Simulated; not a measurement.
# Nb4Sb8Ni4, r2SCAN: a self-consistent calculation at fixed positions

Program: an electronic-structure code (development build), plane waves with its own PAW datasets. The cell is a known structure type with other elements put in, at an estimated volume. It was generated, and needn't be a real material.

## Input

Lengths are in Å, energies in eV and positions fractional. Keys for the starting density, mixing and convergence are left out.

```yaml
crystal:
  lattice:
    - [6.083184, 0.0, 0.0]
    - [0.0, 3.796582, 0.0]
    - [0.0, 0.0, 13.516264]
  atoms:
    - { symbol: Nb, position: [0.009, 0.25, 0.1711] }
    - { symbol: Nb, position: [0.491, 0.75, 0.6711] }
    - { symbol: Nb, position: [0.509, 0.25, 0.3289] }
    - { symbol: Nb, position: [0.991, 0.75, 0.8289] }
    - { symbol: Sb, position: [0.1472, 0.25, 0.6907] }
    - { symbol: Sb, position: [0.3528, 0.75, 0.1907] }
    - { symbol: Sb, position: [0.6472, 0.25, 0.8093] }
    - { symbol: Sb, position: [0.8528, 0.75, 0.3093] }
    - { symbol: Ni, position: [0.0213, 0.25, 0.4128] }
    - { symbol: Ni, position: [0.4787, 0.75, 0.9128] }
    - { symbol: Ni, position: [0.5213, 0.25, 0.0872] }
    - { symbol: Ni, position: [0.9787, 0.75, 0.5872] }
    - { symbol: Sb, position: [0.195, 0.25, 0.9632] }
    - { symbol: Sb, position: [0.305, 0.75, 0.4632] }
    - { symbol: Sb, position: [0.695, 0.25, 0.5368] }
    - { symbol: Sb, position: [0.805, 0.75, 0.0368] }
kpoints:
  mp_grid: { grid: [3, 5, 2], shift: [0.0, 0.0, 0.0] }
magnetization:
  spin_polarized: false
scf:
  occupations: { method: fermi_dirac }
  lower_state_search: "off"
hamiltonian:
  pseudopotentials: { kind: paw }
  xc: r2scan
basis:
  ecutwfc: 500
```

## Result

- Free energy: -93632.1259 eV per cell, -5852.0079 eV per atom (its zero depends on the PAW datasets)
- Energy extrapolated to zero smearing: -93632.0210 eV per cell
- Valence electrons: 244
- k-points at the start of the run: 12
- Spin: not polarised

Electrons near each atom are the smooth valence density's integral over a sphere (radii in Å: Nb 1.40, Sb 1.40, Ni 1.38). The spheres may overlap, only waves up to 11 Å⁻¹ are summed, and the values aren't ionic charges.

| Atom | Electrons |
|---|---|
| Nb 1 | 11.27 |
| Nb 2 | 11.27 |
| Nb 3 | 11.27 |
| Nb 4 | 11.27 |
| Sb 5 | 13.36 |
| Sb 6 | 13.36 |
| Sb 7 | 13.36 |
| Sb 8 | 13.36 |
| Ni 9 | 17.71 |
| Ni 10 | 17.71 |
| Ni 11 | 17.71 |
| Ni 12 | 17.71 |
| Sb 13 | 13.25 |
| Sb 14 | 13.25 |
| Sb 15 | 13.25 |
| Sb 16 | 13.25 |

Long-wave Fourier components of the smooth valence density, as its integral over the cell times exp(-iG·r), in electrons:

| h k l | d, Å | Re | Im |
|---|---|---|---|
| 0 0 2 | 6.758 | 14.8 | 0.00 |
| 1 0 1 | 5.547 | -30.2 | 0.00 |
| 1 0 -1 | 5.547 | -30.2 | 0.00 |
| 1 0 2 | 4.521 | 0.16 | 0.00 |
| 1 0 -2 | 4.521 | -0.16 | 0.00 |
| 0 1 1 | 3.655 | -12.1 | 0.00 |
| 0 1 -1 | 3.655 | 12.1 | 0.00 |
| 1 0 3 | 3.620 | 4.70 | 0.00 |
| 1 0 -3 | 3.620 | 4.70 | 0.00 |
| 0 0 4 | 3.379 | -19.2 | 0.00 |
| 1 1 1 | 3.133 | -17.3 | 0.00 |
| 1 1 -1 | 3.133 | -17.3 | 0.00 |
| 1 -1 1 | 3.133 | 17.3 | 0.00 |
| 1 -1 -1 | 3.133 | 17.3 | 0.00 |

This state isn't known to be the ground state.
